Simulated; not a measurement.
# CrN, PBE0: a self-consistent calculation at fixed positions

Program: an electronic-structure code (development build), plane waves with its own PAW datasets. The cell is strained, with displaced atoms. It was generated, and needn't be a real material.

## Input

Lengths are in Å, energies in eV and positions fractional. Keys for the starting density, mixing and convergence are left out.

```yaml
crystal:
  lattice:
    - [0.094113, 2.130136, 2.038568]
    - [2.20122, 0.068771, 2.063909]
    - [2.194869, 2.149126, 0.075123]
  atoms:
    - { symbol: Cr, position: [0.002424, 0.92184, 0.057389], spin: 3.0 }
    - { symbol: "N", position: [0.505375, 0.502597, 0.526822], spin: 0.0 }
kpoints:
  mp_grid: { grid: [7, 7, 7], shift: [0, 0, 0] }
magnetization:
  spin_polarized: true
scf:
  occupations: { method: fermi_dirac }
hamiltonian:
  pseudopotentials: { kind: paw }
  xc: pbe0
basis:
  ecutwfc: 420
```

## Result

- Free energy: -3761.9207 eV per cell, -1880.9603 eV per atom (its zero depends on the PAW datasets)
- Energy extrapolated to zero smearing: -3761.9207 eV per cell
- Valence electrons: 19
- k-points at the start of the run: 172
- Spin: collinear
- Total spin moment of the cell: about 3.0 μB

Electrons near each atom are the smooth valence density's integral over a sphere (radii in Å: Cr 1.40, N 1.02). The spheres may overlap, only waves up to 11 Å⁻¹ are summed, and the values aren't ionic charges. The spin moments are the program's own, from other spheres that don't overlap.

| Atom | Electrons | Spin moment, μB |
|---|---|---|
| Cr 1 | 14.06 | 2.34 |
| N 2 | 5.11 | 0.00 |

Long-wave Fourier components of the smooth valence density, as its integral over the cell times exp(-iG·r), in electrons:

| h k l | d, Å | Re | Im |
|---|---|---|---|
| 1 1 1 | 2.501 | 5.27 | 1.61 |
| 0 1 0 | 2.396 | 4.18 | 3.82 |
| 0 0 1 | 2.382 | 4.64 | -2.33 |
| 1 0 0 | 2.359 | 5.09 | -0.03 |
| 0 1 1 | 2.148 | 9.42 | 0.50 |
| 1 0 1 | 2.103 | 8.74 | -3.02 |
| 1 1 0 | 2.012 | 8.01 | 2.91 |
| 1 1 2 | 1.534 | 5.58 | -1.56 |
| 1 2 1 | 1.504 | 4.70 | 2.30 |
| 1 -1 0 | 1.473 | 4.80 | -2.13 |
| 2 1 1 | 1.471 | 5.25 | 0.17 |
| 0 1 -1 | 1.438 | 3.62 | 3.24 |
| 1 0 -1 | 1.435 | 4.80 | 1.50 |
| 1 2 2 | 1.321 | 2.85 | 1.11 |

This state isn't known to be the ground state. A hybrid can settle in a wrong state on a partly filled d or f shell, so these values are doubtful.
